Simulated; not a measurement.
# Ba2CaMoO6, a composed functional: a self-consistent calculation at fixed positions

Program: an electronic-structure code (development build), plane waves with its own PAW datasets. The cell matches entry 1563078 of the Crystallography Open Database, at 1.004 times its volume per atom.

## Input

Lengths are in Å, energies in eV and positions fractional. Keys for the starting density, mixing and convergence are left out.

```yaml
crystal:
  lattice:
    - [0.0, 4.195059, 4.195059]
    - [4.195059, 0.0, 4.195059]
    - [4.195059, 4.195059, 0.0]
  atoms:
    - { symbol: Ba, position: [0.25, 0.25, 0.25] }
    - { symbol: Ba, position: [0.75, 0.75, 0.75] }
    - { symbol: Ca, position: [0.0, 0.0, 0.0] }
    - { symbol: Mo, position: [0.5, 0.5, 0.5] }
    - { symbol: O, position: [0.72814, 0.27186, 0.27186] }
    - { symbol: O, position: [0.27186, 0.72814, 0.27186] }
    - { symbol: O, position: [0.27186, 0.72814, 0.72814] }
    - { symbol: O, position: [0.72814, 0.27186, 0.72814] }
    - { symbol: O, position: [0.27186, 0.27186, 0.72814] }
    - { symbol: O, position: [0.72814, 0.72814, 0.27186] }
kpoints:
  mp_grid: { grid: [4, 4, 4], shift: [0.0, 0.0, 0.0] }
magnetization:
  spin_polarized: false
scf:
  occupations: { method: fermi_dirac }
  lower_state_search: "off"
hamiltonian:
  pseudopotentials: { kind: paw }
  xc: { exchange: r2scan, correlation: pbesol }
basis:
  ecutwfc: 500
```

## Result

- Free energy: -22182.9645 eV per cell, -2218.2964 eV per atom (its zero depends on the PAW datasets)
- Energy extrapolated to zero smearing: -22182.9645 eV per cell
- Valence electrons: 80
- k-points at the start of the run: 8
- Spin: not polarised

Electrons near each atom are the smooth valence density's integral over a sphere (radii in Å: Ba 1.40, Ca 1.40, Mo 1.40, O 0.95). The spheres may overlap, only waves up to 11 Å⁻¹ are summed, and the values aren't ionic charges.

| Atom | Electrons |
|---|---|
| Ba 1 | 7.34 |
| Ba 2 | 7.34 |
| Ca 3 | 8.77 |
| Mo 4 | 13.75 |
| O 5 | 5.77 |
| O 6 | 5.77 |
| O 7 | 5.77 |
| O 8 | 5.77 |
| O 9 | 5.77 |
| O 10 | 5.77 |

Long-wave Fourier components of the smooth valence density, as its integral over the cell times exp(-iG·r), in electrons:

| h k l | d, Å | Re | Im |
|---|---|---|---|
| 0 0 1 | 4.844 | -7.38 | 0.00 |
| 0 1 0 | 4.844 | -7.38 | 0.00 |
| 1 0 0 | 4.844 | -7.38 | 0.00 |
| 1 1 1 | 4.844 | -7.38 | 0.00 |
| 0 1 1 | 4.195 | 16.9 | 0.00 |
| 1 0 1 | 4.195 | 16.9 | 0.00 |
| 1 1 0 | 4.195 | 16.9 | 0.00 |
| 0 1 -1 | 2.966 | 11.2 | 0.00 |
| 1 0 -1 | 2.966 | 11.2 | 0.00 |
| 1 1 2 | 2.966 | 11.2 | 0.00 |
| 1 2 1 | 2.966 | 11.2 | 0.00 |
| 1 -1 0 | 2.966 | 11.2 | 0.00 |
| 2 1 1 | 2.966 | 11.2 | 0.00 |
| 0 1 2 | 2.530 | -0.24 | 0.00 |

This state isn't known to be the ground state.
